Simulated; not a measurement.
# NiMn3N, PBEsol: a self-consistent calculation at fixed positions

Program: an electronic-structure code (development build), plane waves with its own PAW datasets. The cell is strained, with displaced atoms. It was generated, and needn't be a real material.

## Input

Lengths are in Å, energies in eV and positions fractional. Keys for the starting density, mixing and convergence are left out.

```yaml
crystal:
  lattice:
    - [3.812384, 0.034185, -0.014593]
    - [0.034185, 4.02323, -0.020644]
    - [-0.014593, -0.020644, 3.887909]
  atoms:
    - { symbol: Ni, position: [0.019703, 0.007249, 0.026939] }
    - { symbol: Mn, position: [0.030683, 0.532404, 0.509797] }
    - { symbol: Mn, position: [0.522332, 0.992347, 0.485498] }
    - { symbol: Mn, position: [0.480044, 0.513558, 0.993864] }
    - { symbol: "N", position: [0.498501, 0.480141, 0.483595] }
kpoints:
  mp_grid: { grid: [5, 5, 5], shift: [0.0, 0.0, 0.0] }
magnetization:
  spin_polarized: false
scf:
  occupations: { method: fermi_dirac, width: 0.0123 }
  lower_state_search: "off"
hamiltonian:
  pseudopotentials: { kind: paw }
  xc: pbesol
basis:
  ecutwfc: 420
```

## Result

- Free energy: -17788.9509 eV per cell, -3557.7902 eV per atom (its zero depends on the PAW datasets)
- Energy extrapolated to zero smearing: -17788.9491 eV per cell
- Valence electrons: 68
- k-points at the start of the run: 63
- Spin: not polarised

Electrons near each atom are the smooth valence density's integral over a sphere (radii in Å: Ni 1.38, Mn 1.40, N 1.02). The spheres may overlap, only waves up to 11 Å⁻¹ are summed, and the values aren't ionic charges.

| Atom | Electrons |
|---|---|
| Ni 1 | 17.46 |
| Mn 2 | 15.09 |
| Mn 3 | 14.76 |
| Mn 4 | 14.91 |
| N 5 | 5.15 |

Long-wave Fourier components of the smooth valence density, as the integral over the cell of the density times exp(-iG·r), in electrons:

| h k l | d, Å | Re | Im |
|---|---|---|---|
| 0 1 0 | 4.023 | -0.40 | 2.89 |
| 0 0 1 | 3.888 | -0.75 | -2.84 |
| 1 0 0 | 3.812 | -0.70 | -4.02 |
| 0 1 -1 | 2.810 | 6.17 | 1.95 |
| 1 1 0 | 2.791 | 6.85 | 3.40 |
| 0 1 1 | 2.781 | 5.64 | -5.59 |
| 1 -1 0 | 2.743 | 6.11 | 2.44 |
| 1 0 -1 | 2.732 | 6.02 | -1.49 |
| 1 0 1 | 2.712 | 6.04 | -2.97 |
| 1 1 -1 | 2.281 | 33.7 | -4.40 |
| 1 1 1 | 2.254 | 32.5 | -7.45 |
| 1 -1 1 | 2.243 | 33.2 | -1.96 |
| 1 -1 -1 | 2.240 | 33.3 | 1.29 |
| 0 2 0 | 2.011 | 34.2 | -3.93 |

This state isn't known to be the ground state. Spin polarisation was switched off, and a magnetic state may lie much lower.
